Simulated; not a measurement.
# C2O4, a composed functional: a self-consistent calculation at fixed positions

Program: an electronic-structure code (development build), plane waves with its own PAW datasets. The cell matches entry 1517803 of the Crystallography Open Database, at 0.974 times its volume per atom.

## Input

Lengths are in Å, energies in eV and positions fractional. Keys for the starting density, mixing and convergence are left out.

```yaml
crystal:
  lattice:
    - [3.48535607, 0.0, 0.0]
    - [0.0, 3.48535607, 0.0]
    - [0.0, 0.0, 4.068413]
  atoms:
    - { symbol: C, position: [0.0, 0.0, 0.0] }
    - { symbol: C, position: [0.5, 0.5, 0.5] }
    - { symbol: O, position: [0.23, 0.23, 0.0] }
    - { symbol: O, position: [0.27, 0.73, 0.5] }
    - { symbol: O, position: [0.77, 0.77, 0.0] }
    - { symbol: O, position: [0.73, 0.27, 0.5] }
kpoints:
  mp_grid: { grid: [5, 5, 5], shift: [0.0, 0.0, 0.0] }
magnetization:
  spin_polarized: false
scf:
  occupations: { method: fermi_dirac }
  lower_state_search: "off"
hamiltonian:
  pseudopotentials: { kind: paw }
  xc: { exchange: { b88: 0.77, rpw86: 0.23 }, correlation: pbesol }
basis:
  ecutwfc: 420
```

## Result

- Free energy: -2785.6041 eV per cell, -464.2674 eV per atom (its zero depends on the PAW datasets)
- Energy extrapolated to zero smearing: -2785.6041 eV per cell
- Valence electrons: 32
- k-points at the start of the run: 18
- Spin: not polarised

Electrons near each atom are the smooth valence density's integral over a sphere (radii in Å: C 1.06, O 0.95). The spheres may overlap, only waves up to 11 Å⁻¹ are summed, and the values aren't ionic charges.

| Atom | Electrons |
|---|---|
| C 1 | 6.36 |
| C 2 | 6.36 |
| O 3 | 6.13 |
| O 4 | 6.13 |
| O 5 | 6.13 |
| O 6 | 6.13 |

Long-wave Fourier components of the smooth valence density, as its integral over the cell times exp(-iG·r), in electrons:

| h k l | d, Å | Re | Im |
|---|---|---|---|
| 0 1 1 | 2.647 | 5.61 | 0.00 |
| 0 1 -1 | 2.647 | 5.61 | 0.00 |
| 1 0 1 | 2.647 | 5.61 | 0.00 |
| 1 0 -1 | 2.647 | 5.61 | 0.00 |
| 1 1 0 | 2.465 | 3.39 | 0.00 |
| 1 -1 0 | 2.465 | 3.39 | 0.00 |
| 1 1 1 | 2.108 | -12.9 | 0.00 |
| 1 1 -1 | 2.108 | -12.9 | 0.00 |
| 1 -1 1 | 2.108 | 12.9 | 0.00 |
| 1 -1 -1 | 2.108 | 12.9 | 0.00 |
| 0 0 2 | 2.034 | 14.9 | 0.00 |
| 0 2 0 | 1.743 | -7.90 | 0.00 |
| 2 0 0 | 1.743 | -7.90 | 0.00 |
| 1 1 2 | 1.569 | 1.52 | 0.00 |

This state isn't known to be the ground state.
